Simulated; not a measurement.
# F10K4Sb2, r2SCAN: a self-consistent calculation at fixed positions

Program: an electronic-structure code (development build), plane waves with its own PAW datasets. The cell is strained, with displaced atoms. It was generated, and needn't be a real material.

## Input

Lengths are in Å, energies in eV and positions fractional. Keys for the starting density, mixing and convergence are left out.

```yaml
crystal:
  lattice:
    - [6.355566, -0.000975, 0.001274]
    - [3.17885, -6.955427, 0.001796]
    - [-0.001324, 0.0011, -6.604816]
  atoms:
    - { symbol: F, position: [0.32755, 0.766723, 0.003984] }
    - { symbol: F, position: [0.675463, 0.226952, 0.537245] }
    - { symbol: F, position: [0.09, 0.245078, 0.976976] }
    - { symbol: F, position: [0.84684, 0.782804, 0.436827] }
    - { symbol: F, position: [0.671778, 0.219617, 0.974757] }
    - { symbol: F, position: [0.313378, 0.801241, 0.507185] }
    - { symbol: F, position: [0.899336, 0.771028, 0.033513] }
    - { symbol: F, position: [0.087157, 0.249013, 0.542868] }
    - { symbol: K, position: [0.570455, 0.819581, 0.740932] }
    - { symbol: K, position: [0.421778, 0.14224, 0.215836] }
    - { symbol: K, position: [0.267054, 0.516134, 0.738725] }
    - { symbol: K, position: [0.765127, 0.495722, 0.270319] }
    - { symbol: Sb, position: [0.937675, 0.152338, 0.761213] }
    - { symbol: Sb, position: [0.091503, 0.827942, 0.267956] }
    - { symbol: F, position: [0.743094, 0.506621, 0.74821] }
    - { symbol: F, position: [0.208706, 0.546845, 0.263985] }
kpoints:
  mp_grid: { grid: [3, 3, 3], shift: [0.0, 0.0, 0.0] }
magnetization:
  spin_polarized: false
scf:
  occupations: { method: fermi_dirac }
  lower_state_search: "off"
hamiltonian:
  pseudopotentials: { kind: paw }
  xc: r2scan
basis:
  ecutwfc: 500
```

## Result

- Free energy: -27280.1510 eV per cell, -1705.0094 eV per atom (its zero depends on the PAW datasets)
- Energy extrapolated to zero smearing: -27280.1510 eV per cell
- Valence electrons: 136
- k-points at the start of the run: 14
- Spin: not polarised

Electrons near each atom are the smooth valence density's integral over a sphere (radii in Å: F 0.96, K 1.40, Sb 1.40). The spheres may overlap, only waves up to 11 Å⁻¹ are summed, and the values aren't ionic charges.

| Atom | Electrons |
|---|---|
| F 1 | 6.72 |
| F 2 | 6.71 |
| F 3 | 6.75 |
| F 4 | 6.75 |
| F 5 | 6.73 |
| F 6 | 6.76 |
| F 7 | 6.72 |
| F 8 | 6.74 |
| K 9 | 8.00 |
| K 10 | 7.83 |
| K 11 | 7.79 |
| K 12 | 7.80 |
| Sb 13 | 13.05 |
| Sb 14 | 13.18 |
| F 15 | 6.71 |
| F 16 | 6.76 |

Long-wave Fourier components of the smooth valence density, as the integral over the cell of the density times exp(-iG·r), in electrons:

| h k l | d, Å | Re | Im |
|---|---|---|---|
| 0 1 0 | 6.955 | 0.69 | 4.38 |
| 0 0 1 | 6.605 | -0.82 | 1.94 |
| 1 1 0 | 5.781 | 16.7 | -3.50 |
| 1 0 0 | 5.780 | 18.7 | 0.25 |
| 0 1 -1 | 4.790 | -16.2 | -2.15 |
| 0 1 1 | 4.788 | 18.7 | -3.44 |
| 1 1 -1 | 4.351 | -21.6 | -3.38 |
| 1 0 -1 | 4.350 | 13.1 | 3.20 |
| 1 0 1 | 4.349 | -13.7 | -4.88 |
| 1 1 1 | 4.349 | 21.3 | 6.88 |
| 1 2 0 | 3.746 | -6.09 | 0.67 |
| 1 -1 0 | 3.745 | -9.59 | 1.31 |
| 0 2 0 | 3.478 | -35.6 | -2.43 |
| 0 0 2 | 3.302 | -8.87 | 0.79 |

This state isn't known to be the ground state.
